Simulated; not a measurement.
# Mg2Nd2, PBE +U: a self-consistent calculation at fixed positions

Program: an electronic-structure code (development build), plane waves with its own PAW datasets. The cell matches entry 1523334 of the Crystallography Open Database, at 0.987 times its volume per atom.

## Input

Lengths are in Å, energies in eV and positions fractional. Keys for the starting density, mixing and convergence are left out.

```yaml
crystal:
  lattice:
    - [7.68740839, 0.0, 0.0]
    - [0.0, 3.84370419, 0.0]
    - [0.0, 0.0, 3.84370419]
  atoms:
    - { symbol: Mg, position: [0.0, 0.0, 0.0] }
    - { symbol: Mg, position: [0.5, 0.0, 0.0] }
    - { symbol: Nd, position: [0.25, 0.5, 0.5], spin: 3.0 }
    - { symbol: Nd, position: [0.75, 0.5, 0.5], spin: -3.0 }
kpoints:
  mp_grid: { grid: [3, 5, 5], shift: [0.5, 0.5, 0.5] }
magnetization:
  spin_polarized: true
scf:
  occupations: { method: fermi_dirac }
hamiltonian:
  pseudopotentials: { kind: paw }
  xc: pbe
  hubbard:
    projectors: all-electron-ortho-atomic
    sites: [{ species: Nd, l: f, u: 5.35, j: 0.84 }]
basis:
  ecutwfc: 420
```

## Result

- Free energy: -18511.0379 eV per cell, -4627.7595 eV per atom (its zero depends on the PAW datasets)
- Energy extrapolated to zero smearing: -18510.9679 eV per cell
- Valence electrons: 48
- k-points at the start of the run: 38 (the crystal's symmetry wasn't imposed)
- Spin: collinear
- Total spin moment of the cell: about 0.0 μB

Electrons near each atom are the smooth valence density's integral over a sphere (radii in Å: Mg 1.40, Nd 1.40). The spheres may overlap, only waves up to 11 Å⁻¹ are summed, and the values aren't ionic charges. The spin moments are the program's own, from other spheres that don't overlap.

| Atom | Electrons | Spin moment, μB |
|---|---|---|
| Mg 1 | 8.97 | 0.00 |
| Mg 2 | 8.97 | 0.00 |
| Nd 3 | 11.45 | 3.21 |
| Nd 4 | 11.45 | -3.21 |

Long-wave Fourier components of the smooth valence density, as its integral over the cell times exp(-iG·r), in electrons:

| h k l | d, Å | Re | Im |
|---|---|---|---|
| 2 0 0 | 3.844 | -1.07 | 0.00 |
| 0 0 1 | 3.844 | -1.08 | 0.00 |
| 0 1 0 | 3.844 | -1.08 | 0.00 |
| 2 0 1 | 2.718 | 24.7 | 0.00 |
| 2 0 -1 | 2.718 | 24.7 | 0.00 |
| 2 1 0 | 2.718 | 24.7 | 0.00 |
| 2 -1 0 | 2.718 | 24.7 | 0.00 |
| 0 1 1 | 2.718 | 24.8 | 0.00 |
| 0 1 -1 | 2.718 | 24.8 | 0.00 |
| 2 1 1 | 2.219 | 4.09 | 0.00 |
| 2 1 -1 | 2.219 | 4.09 | 0.00 |
| 2 -1 1 | 2.219 | 4.09 | 0.00 |
| 2 -1 -1 | 2.219 | 4.09 | 0.00 |
| 4 0 0 | 1.922 | 17.0 | 0.00 |

This state isn't known to be the ground state. An open f shell has many self-consistent states, and a run often ends in a higher one.
